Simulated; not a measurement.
# Tl6Yb2, r2SCAN: a self-consistent calculation at fixed positions

Program: an electronic-structure code (development build), plane waves with its own PAW datasets. The cell is strained, with displaced atoms. It was generated, and needn't be a real material.

## Input

Lengths are in Å, energies in eV and positions fractional. Keys for the starting density, mixing and convergence are left out.

```yaml
crystal:
  lattice:
    - [4.755348, 0.059896, -4.797537]
    - [0.051202, 4.702265, -0.008693]
    - [4.661851, 0.042509, 4.70404]
  atoms:
    - { symbol: Tl, position: [0.24762, 0.487626, 0.73983] }
    - { symbol: Tl, position: [0.75269, 0.495429, 0.244451] }
    - { symbol: Tl, position: [0.991419, 0.997357, 0.506429] }
    - { symbol: Tl, position: [0.501756, 0.003584, 0.996567] }
    - { symbol: Tl, position: [0.25185, 0.489955, 0.248933] }
    - { symbol: Tl, position: [0.754758, 0.509165, 0.749375] }
    - { symbol: Yb, position: [0.999944, 0.977007, 0.997179] }
    - { symbol: Yb, position: [0.512394, 0.997482, 0.50946] }
kpoints:
  mp_grid: { grid: [3, 4, 3], shift: [0.0, 0.5, 0.5] }
magnetization:
  spin_polarized: false
scf:
  occupations: { method: fermi_dirac }
hamiltonian:
  pseudopotentials: { kind: paw }
  xc: r2scan
basis:
  ecutwfc: 500
```

## Result

- Free energy: -96365.4081 eV per cell, -12045.6760 eV per atom (its zero depends on the PAW datasets)
- Energy extrapolated to zero smearing: -96365.2949 eV per cell
- Valence electrons: 126
- k-points at the start of the run: 18
- Spin: not polarised

Electrons near each atom are the smooth valence density's integral over a sphere (radii in Å: Tl 1.40, Yb 1.40). The spheres may overlap, only waves up to 11 Å⁻¹ are summed, and the values aren't ionic charges.

| Atom | Electrons |
|---|---|
| Tl 1 | 11.35 |
| Tl 2 | 11.35 |
| Tl 3 | 11.35 |
| Tl 4 | 11.34 |
| Tl 5 | 11.33 |
| Tl 6 | 11.37 |
| Yb 7 | 22.01 |
| Yb 8 | 22.01 |

Long-wave Fourier components of the smooth valence density, as its integral over the cell times exp(-iG·r), in electrons:

| h k l | d, Å | Re | Im |
|---|---|---|---|
| 1 0 0 | 6.754 | 0.61 | 2.44 |
| 0 0 1 | 6.622 | -0.25 | 2.36 |
| 1 0 -1 | 4.750 | 20.5 | -0.85 |
| 1 0 1 | 4.707 | 20.2 | -1.38 |
| 0 1 0 | 4.701 | 20.2 | 2.05 |
| 1 1 0 | 3.892 | -2.10 | 4.78 |
| 0 1 1 | 3.857 | -0.63 | 4.10 |
| 1 -1 0 | 3.826 | 0.92 | -0.74 |
| 0 1 -1 | 3.810 | 0.75 | 0.08 |
| 2 0 0 | 3.377 | 19.1 | -1.36 |
| 1 1 1 | 3.363 | 19.0 | -1.20 |
| 1 1 -1 | 3.347 | 19.3 | 2.14 |
| 1 -1 -1 | 3.336 | 19.0 | -5.07 |
| 0 0 2 | 3.311 | 19.2 | -3.40 |

This state isn't known to be the ground state.
